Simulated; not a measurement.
# La2Pt4, PBE: a self-consistent calculation at fixed positions

Program: an electronic-structure code (development build), plane waves with its own PAW datasets. The cell is strained, with displaced atoms. It was generated, and needn't be a real material.

## Input

Lengths are in Å, energies in eV and positions fractional. Keys for the starting density, mixing and convergence are left out.

```yaml
crystal:
  lattice:
    - [0.021948, 3.895693, 3.851967]
    - [3.714475, 0.134693, 3.739222]
    - [3.886735, 3.955209, -0.037567]
  atoms:
    - { symbol: La, position: [0.012147, 0.000587, 0.956038] }
    - { symbol: La, position: [0.270651, 0.200295, 0.232751] }
    - { symbol: Pt, position: [0.630897, 0.619506, 0.657679] }
    - { symbol: Pt, position: [0.105286, 0.610415, 0.677543] }
    - { symbol: Pt, position: [0.634984, 0.635422, 0.096079] }
    - { symbol: Pt, position: [0.610802, 0.115224, 0.667502] }
kpoints:
  mp_grid: { grid: [4, 4, 4], shift: [0.5, 0.0, 0.5] }
magnetization:
  spin_polarized: false
scf:
  occupations: { method: fermi_dirac, width: 0.0225 }
  lower_state_search: "off"
hamiltonian:
  pseudopotentials: { kind: paw }
  xc: pbe
basis:
  ecutwfc: 420
```

## Result

- Free energy: -62596.1031 eV per cell, -10432.6839 eV per atom (its zero depends on the PAW datasets)
- Energy extrapolated to zero smearing: -62596.1015 eV per cell
- Valence electrons: 94
- k-points at the start of the run: 32
- Spin: not polarised

Electrons near each atom are the smooth valence density's integral over a sphere (radii in Å: La 1.40, Pt 1.40). The spheres may overlap, only waves up to 11 Å⁻¹ are summed, and the values aren't ionic charges.

| Atom | Electrons |
|---|---|
| La 1 | 8.47 |
| La 2 | 8.44 |
| Pt 3 | 17.29 |
| Pt 4 | 17.35 |
| Pt 5 | 17.41 |
| Pt 6 | 17.39 |

Long-wave Fourier components of the smooth valence density, as its integral over the cell times exp(-iG·r), in electrons:

| h k l | d, Å | Re | Im |
|---|---|---|---|
| 0 0 1 | 4.514 | -2.14 | 24.2 |
| 1 1 1 | 4.453 | -15.2 | -12.6 |
| 1 0 0 | 4.422 | -12.9 | 14.2 |
| 0 1 0 | 4.249 | -11.2 | 13.4 |
| 1 0 1 | 3.854 | -4.43 | 1.49 |
| 1 1 0 | 3.812 | -6.35 | -1.83 |
| 0 1 1 | 3.784 | -3.80 | -0.59 |
| 1 1 2 | 2.772 | 5.53 | -3.41 |
| 1 0 -1 | 2.741 | 6.87 | 1.15 |
| 2 1 1 | 2.739 | 6.85 | 2.92 |
| 0 1 -1 | 2.682 | 5.84 | 5.22 |
| 1 -1 0 | 2.633 | 5.75 | -2.76 |
| 1 2 1 | 2.633 | 5.61 | 4.17 |
| 2 1 2 | 2.356 | 12.1 | -14.0 |

This state isn't known to be the ground state.
